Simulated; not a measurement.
# CmO2, HSE06: a self-consistent calculation at fixed positions

Program: an electronic-structure code (development build), plane waves with its own PAW datasets. The cell matches entry 9009009 of the Crystallography Open Database, at 0.972 times its volume per atom.

## Input

Lengths are in Å, energies in eV and positions fractional. Keys for the starting density, mixing and convergence are left out.

```yaml
crystal:
  lattice:
    - [0.0, 2.660931, 2.660931]
    - [2.660931, 0.0, 2.660931]
    - [2.660931, 2.660931, 0.0]
  atoms:
    - { symbol: Cm, position: [0.0, 0.0, 0.0] }
    - { symbol: O, position: [0.25, 0.25, 0.25] }
    - { symbol: O, position: [0.75, 0.75, 0.75] }
kpoints:
  mp_grid: { grid: [4, 4, 4], shift: [0, 0, 0] }
magnetization:
  spin_polarized: false
scf:
  occupations: { method: fermi_dirac }
hamiltonian:
  pseudopotentials: { kind: paw }
  xc: hse06
basis:
  ecutwfc: 420
```

## Result

The hybrid ran on the mesh above. Its free energy and density were then corrected to a 6×6×6 mesh, by adding the change that a PBE run showed between the two meshes.

- Free energy: -17324.2763 eV per cell, -5774.7588 eV per atom (its zero depends on the PAW datasets)
- Valence electrons: 30
- Spin: not polarised

Electrons near each atom are the smooth valence density's integral over a sphere (radii in Å: Cm 1.40, O 0.95). The spheres may overlap, only waves up to 11 Å⁻¹ are summed, and the values aren't ionic charges.

| Atom | Electrons |
|---|---|
| Cm 1 | 15.46 |
| O 2 | 5.76 |
| O 3 | 5.76 |

Long-wave Fourier components of the smooth valence density, as its integral over the cell times exp(-iG·r), in electrons:

| h k l | d, Å | Re | Im |
|---|---|---|---|
| 0 0 1 | 3.073 | 9.74 | 0.00 |
| 0 1 0 | 3.073 | 9.74 | 0.00 |
| 1 0 0 | 3.073 | 9.74 | 0.00 |
| 1 1 1 | 3.073 | 9.74 | 0.00 |
| 0 1 1 | 2.661 | -0.11 | 0.00 |
| 1 0 1 | 2.661 | -0.11 | 0.00 |
| 1 1 0 | 2.661 | -0.11 | 0.00 |
| 0 1 -1 | 1.882 | 10.3 | 0.00 |
| 1 0 -1 | 1.882 | 10.3 | 0.00 |
| 1 1 2 | 1.882 | 10.3 | 0.00 |
| 1 -1 0 | 1.882 | 10.3 | 0.00 |
| 1 2 1 | 1.882 | 10.3 | 0.00 |
| 2 1 1 | 1.882 | 10.3 | 0.00 |
| 0 1 2 | 1.605 | 3.21 | 0.00 |

This state isn't known to be the ground state.
